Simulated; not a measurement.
# CrRb2Cl6, a composed functional: a self-consistent calculation at fixed positions

Program: an electronic-structure code (development build), plane waves with its own PAW datasets. The cell is a known structure type with other elements put in, then strained and with its atoms displaced. It was generated, and needn't be a real material.

## Input

Lengths are in Å, energies in eV and positions fractional. Keys for the starting density, mixing and convergence are left out.

```yaml
crystal:
  lattice:
    - [0.17413, 4.87371, 5.014871]
    - [5.274817, -0.104391, 5.293392]
    - [5.114214, 4.991628, 0.056212]
  atoms:
    - { symbol: Cr, position: [0.002779, 0.999103, 0.000383] }
    - { symbol: Rb, position: [0.250544, 0.237084, 0.260526] }
    - { symbol: Rb, position: [0.751839, 0.742378, 0.749675] }
    - { symbol: Cl, position: [0.808862, 0.185381, 0.210036] }
    - { symbol: Cl, position: [0.197305, 0.803975, 0.194174] }
    - { symbol: Cl, position: [0.204251, 0.798719, 0.789957] }
    - { symbol: Cl, position: [0.804467, 0.197116, 0.787353] }
    - { symbol: Cl, position: [0.205139, 0.21299, 0.786977] }
    - { symbol: Cl, position: [0.782948, 0.787718, 0.225378] }
kpoints:
  mp_grid: { grid: [3, 3, 3], shift: [0.0, 0.0, 0.0] }
magnetization:
  spin_polarized: false
scf:
  occupations: { method: fermi_dirac, width: 0.1251 }
  lower_state_search: "off"
hamiltonian:
  pseudopotentials: { kind: paw }
  xc:
    exchange: { pbe: { weight: 1.0, kappa: 0.518, mu: 0.1496 } }
    correlation: pbesol
basis:
  ecutwfc: 420
```

## Result

- Free energy: -16215.2739 eV per cell, -1801.6971 eV per atom (its zero depends on the PAW datasets)
- Energy extrapolated to zero smearing: -16215.0501 eV per cell
- Valence electrons: 74
- k-points at the start of the run: 14
- Spin: not polarised

Electrons near each atom are the smooth valence density's integral over a sphere (radii in Å: Cr 1.40, Rb 1.40, Cl 1.28). The spheres may overlap, only waves up to 11 Å⁻¹ are summed, and the values aren't ionic charges.

| Atom | Electrons |
|---|---|
| Cr 1 | 15.29 |
| Rb 2 | 7.42 |
| Rb 3 | 7.42 |
| Cl 4 | 6.40 |
| Cl 5 | 6.49 |
| Cl 6 | 6.34 |
| Cl 7 | 6.36 |
| Cl 8 | 6.32 |
| Cl 9 | 6.28 |

Long-wave Fourier components of the smooth valence density, as its integral over the cell times exp(-iG·r), in electrons:

| h k l | d, Å | Re | Im |
|---|---|---|---|
| 0 1 0 | 6.061 | 23.4 | 0.27 |
| 1 1 1 | 5.896 | 22.4 | 0.09 |
| 0 0 1 | 5.818 | 20.3 | 0.14 |
| 1 0 0 | 5.638 | 22.5 | -0.25 |
| 1 1 0 | 5.114 | 11.1 | -1.24 |
| 0 1 1 | 5.099 | 11.8 | -0.69 |
| 1 0 1 | 4.981 | 12.0 | -0.65 |
| 1 2 1 | 3.735 | 14.8 | 0.88 |
| 0 1 -1 | 3.650 | 14.2 | 1.66 |
| 1 1 2 | 3.572 | 14.3 | -1.44 |
| 1 -1 0 | 3.555 | 15.5 | 0.00 |
| 1 0 -1 | 3.498 | 13.7 | -0.74 |
| 2 1 1 | 3.492 | 14.3 | -0.97 |
| 1 2 0 | 3.171 | 9.62 | -0.13 |

This state isn't known to be the ground state.
